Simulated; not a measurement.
# Bi4S4Br4, PBE: a self-consistent calculation at fixed positions

Program: an electronic-structure code (development build), plane waves with its own PAW datasets. The cell is a slab in vacuum. It was generated, and needn't be a real material.

## Input

Lengths are in Å, energies in eV and positions fractional. Keys for the starting density, mixing and convergence are left out.

```yaml
crystal:
  lattice:
    - [8.025897, 0.0, 0.0]
    - [0.148721, -4.1936, 0.0]
    - [0.0, 0.0, 20.798295]
  atoms:
    - { symbol: Bi, position: [0.149397, 0.218445, 0.440431] }
    - { symbol: Bi, position: [0.921227, 0.714133, 0.300684] }
    - { symbol: Bi, position: [0.632822, 0.22939, 0.039486] }
    - { symbol: Bi, position: [0.367674, 0.704227, 0.190864] }
    - { symbol: S, position: [0.84213, 0.204684, 0.381767] }
    - { symbol: S, position: [0.225185, 0.751376, 0.343454] }
    - { symbol: S, position: [0.29914, 0.256506, 0.101882] }
    - { symbol: S, position: [0.72263, 0.729734, 0.140732] }
    - { symbol: Br, position: [0.491149, 0.2053, 0.278653] }
    - { symbol: Br, position: [0.53735, 0.71243, 0.44614] }
    - { symbol: Br, position: [0.003546, 0.220505, 0.211769] }
    - { symbol: Br, position: [0.993174, 0.703723, 0.033214] }
kpoints:
  mp_grid: { grid: [3, 4, 1], shift: [0.5, 0.0, 0.0] }
magnetization:
  spin_polarized: false
scf:
  occupations: { method: fermi_dirac }
  lower_state_search: "off"
hamiltonian:
  pseudopotentials: { kind: paw }
  xc: pbe
basis:
  ecutwfc: 420
```

## Result

- Free energy: -64328.3013 eV per cell, -5360.6918 eV per atom (its zero depends on the PAW datasets)
- Energy extrapolated to zero smearing: -64328.2534 eV per cell
- Valence electrons: 112
- k-points at the start of the run: 7
- Spin: not polarised

Electrons near each atom are the smooth valence density's integral over a sphere (radii in Å: Bi 1.40, S 1.32, Br 1.40). The spheres may overlap, only waves up to 11 Å⁻¹ are summed, and the values aren't ionic charges.

| Atom | Electrons |
|---|---|
| Bi 1 | 12.52 |
| Bi 2 | 12.68 |
| Bi 3 | 12.47 |
| Bi 4 | 12.56 |
| S 5 | 5.16 |
| S 6 | 5.10 |
| S 7 | 5.09 |
| S 8 | 4.95 |
| Br 9 | 6.02 |
| Br 10 | 5.92 |
| Br 11 | 6.05 |
| Br 12 | 5.92 |

Long-wave Fourier components of the smooth valence density, as its integral over the cell times exp(-iG·r), in electrons:

| h k l | d, Å | Re | Im |
|---|---|---|---|
| 0 0 1 | 20.798 | 2.81 | -70.9 |
| 0 0 2 | 10.399 | -0.93 | 2.32 |
| 1 0 0 | 8.021 | 3.00 | -3.73 |
| 1 0 1 | 7.484 | -17.2 | 7.88 |
| 1 0 -1 | 7.484 | -7.54 | 14.9 |
| 0 0 3 | 6.933 | 5.57 | -18.8 |
| 1 0 2 | 6.351 | -2.31 | 21.0 |
| 1 0 -2 | 6.351 | -5.20 | -12.1 |
| 1 0 3 | 5.245 | 11.1 | 19.3 |
| 1 0 -3 | 5.245 | 11.7 | 15.4 |
| 0 0 4 | 5.200 | 7.26 | 1.13 |
| 1 0 4 | 4.363 | 18.6 | -0.90 |
| 1 0 -4 | 4.363 | -20.5 | 8.16 |
| 0 1 0 | 4.194 | -1.64 | -0.37 |

This state isn't known to be the ground state.
